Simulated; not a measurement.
# Al4I2Cs4, a composed functional: a self-consistent calculation at fixed positions

Program: an electronic-structure code (development build), plane waves with its own PAW datasets. The cell is a known structure type with other elements put in, at an estimated volume. It was generated, and needn't be a real material.

## Input

Lengths are in Å, energies in eV and positions fractional. Keys for the starting density, mixing and convergence are left out.

```yaml
crystal:
  lattice:
    - [4.71771, 0.0, 0.0]
    - [-2.358855, 4.085657, 0.0]
    - [0.0, 0.0, 18.997962]
  atoms:
    - { symbol: Al, position: [0.6667, 0.3333, 0.006] }
    - { symbol: Al, position: [0.3334, 0.6667, 0.506] }
    - { symbol: Al, position: [0.6667, 0.3333, 0.494] }
    - { symbol: Al, position: [0.3333, 0.6666, 0.994] }
    - { symbol: I, position: [0.3333, 0.6667, 0.25] }
    - { symbol: I, position: [0.6666, 0.3333, 0.75] }
    - { symbol: Cs, position: [0.0, 0.0, 0.11982] }
    - { symbol: Cs, position: [0.0, 0.0, 0.61982] }
    - { symbol: Cs, position: [0.0, 0.0, 0.38018] }
    - { symbol: Cs, position: [0.0, 0.0, 0.88018] }
kpoints:
  mp_grid: { grid: [5, 5, 1], shift: [0.0, 0.0, 0.0] }
magnetization:
  spin_polarized: false
scf:
  occupations: { method: fermi_dirac }
  lower_state_search: "off"
hamiltonian:
  pseudopotentials: { kind: paw }
  xc: { exchange: pbe, correlation: pbe }
basis:
  ecutwfc: 420
```

## Result

- Free energy: -39861.0578 eV per cell, -3986.1058 eV per atom (its zero depends on the PAW datasets)
- Energy extrapolated to zero smearing: -39860.9834 eV per cell
- Valence electrons: 82
- k-points at the start of the run: 13
- Spin: not polarised

Electrons near each atom are the smooth valence density's integral over a sphere (radii in Å: Al 1.40, I 1.40, Cs 1.40). The spheres may overlap, only waves up to 11 Å⁻¹ are summed, and the values aren't ionic charges.

| Atom | Electrons |
|---|---|
| Al 1 | 1.96 |
| Al 2 | 1.96 |
| Al 3 | 1.96 |
| Al 4 | 1.96 |
| I 5 | 15.15 |
| I 6 | 15.15 |
| Cs 7 | 6.71 |
| Cs 8 | 6.71 |
| Cs 9 | 6.71 |
| Cs 10 | 6.71 |

Long-wave Fourier components of the smooth valence density, as its integral over the cell times exp(-iG·r), in electrons:

| h k l | d, Å | Re | Im |
|---|---|---|---|
| 0 0 2 | 9.499 | -19.8 | 0.00 |
| 0 0 4 | 4.750 | 12.0 | 0.00 |
| 0 1 0 | 4.086 | 4.09 | 0.00 |
| 1 0 0 | 4.086 | 4.08 | 0.00 |
| 1 -1 0 | 4.086 | 4.08 | 0.00 |
| 0 1 1 | 3.994 | 21.5 | 0.00 |
| 0 1 -1 | 3.994 | -21.5 | 0.00 |
| 1 0 1 | 3.994 | -21.5 | -0.01 |
| 1 0 -1 | 3.994 | 21.5 | 0.01 |
| 1 -1 1 | 3.994 | 21.5 | 0.01 |
| 1 -1 -1 | 3.994 | -21.5 | -0.01 |
| 0 1 2 | 3.753 | 11.1 | 0.00 |
| 0 1 -2 | 3.753 | 11.1 | 0.00 |
| 1 0 2 | 3.753 | 11.1 | 0.00 |

This state isn't known to be the ground state.
